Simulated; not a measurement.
# O4HgKAu2, r2SCAN: a self-consistent calculation at fixed positions

Program: an electronic-structure code (development build), plane waves with its own PAW datasets. The cell is a crystal's, with a point defect. It was generated, and needn't be a real material.

## Input

Lengths are in Å, energies in eV and positions fractional. Keys for the starting density, mixing and convergence are left out.

```yaml
crystal:
  lattice:
    - [3.560326, -0.005906, -0.008914]
    - [-0.009636, 5.967171, 0.004379]
    - [-0.014944, 0.0045, 6.009126]
  atoms:
    - { symbol: O, position: [0.938462, 0.20512, 0.252467] }
    - { symbol: O, position: [0.969201, 0.272773, 0.764918] }
    - { symbol: O, position: [0.98405, 0.782086, 0.197656] }
    - { symbol: O, position: [0.037912, 0.738108, 0.776244] }
    - { symbol: Hg, position: [0.525662, 0.526356, 0.984087] }
    - { symbol: K, position: [0.47763, 0.505751, 0.51235] }
    - { symbol: Au, position: [0.020351, 0.969389, 0.021998] }
    - { symbol: Au, position: [0.00714, 0.000997, 0.507458] }
kpoints:
  mp_grid: { grid: [5, 3, 3], shift: [0.0, 0.0, 0.5] }
magnetization:
  spin_polarized: false
scf:
  occupations: { method: fermi_dirac, width: 0.0716 }
  lower_state_search: "off"
hamiltonian:
  pseudopotentials: { kind: paw }
  xc: r2scan
basis:
  ecutwfc: 500
```

## Result

- Free energy: -43959.6154 eV per cell, -5494.9519 eV per atom (its zero depends on the PAW datasets)
- Energy extrapolated to zero smearing: -43959.6018 eV per cell
- Valence electrons: 91
- k-points at the start of the run: 23
- Spin: not polarised

Electrons near each atom are the smooth valence density's integral over a sphere (radii in Å: O 0.95, Hg 1.40, K 1.40, Au 1.40). The spheres may overlap, only waves up to 11 Å⁻¹ are summed, and the values aren't ionic charges.

| Atom | Electrons |
|---|---|
| O 1 | 5.64 |
| O 2 | 5.47 |
| O 3 | 6.19 |
| O 4 | 5.59 |
| Hg 5 | 18.39 |
| K 6 | 7.91 |
| Au 7 | 19.26 |
| Au 8 | 17.87 |

Long-wave Fourier components of the smooth valence density, as its integral over the cell times exp(-iG·r), in electrons:

| h k l | d, Å | Re | Im |
|---|---|---|---|
| 0 0 1 | 6.009 | 12.9 | 1.12 |
| 0 1 0 | 5.967 | 9.44 | 6.21 |
| 0 1 1 | 4.237 | -9.19 | 0.35 |
| 0 1 -1 | 4.231 | -9.04 | 14.1 |
| 1 0 0 | 3.560 | 25.3 | 1.29 |
| 1 0 -1 | 3.070 | -7.20 | 4.20 |
| 1 -1 0 | 3.062 | 38.6 | -3.01 |
| 1 0 1 | 3.056 | -3.27 | -0.55 |
| 1 1 0 | 3.053 | 44.6 | -2.46 |
| 0 0 2 | 3.005 | 23.4 | -2.90 |
| 0 2 0 | 2.984 | 22.5 | -0.26 |
| 1 -1 -1 | 2.734 | 6.47 | -2.51 |
| 1 1 -1 | 2.726 | 5.14 | 0.33 |
| 1 -1 1 | 2.723 | 6.11 | -7.96 |

This state isn't known to be the ground state.
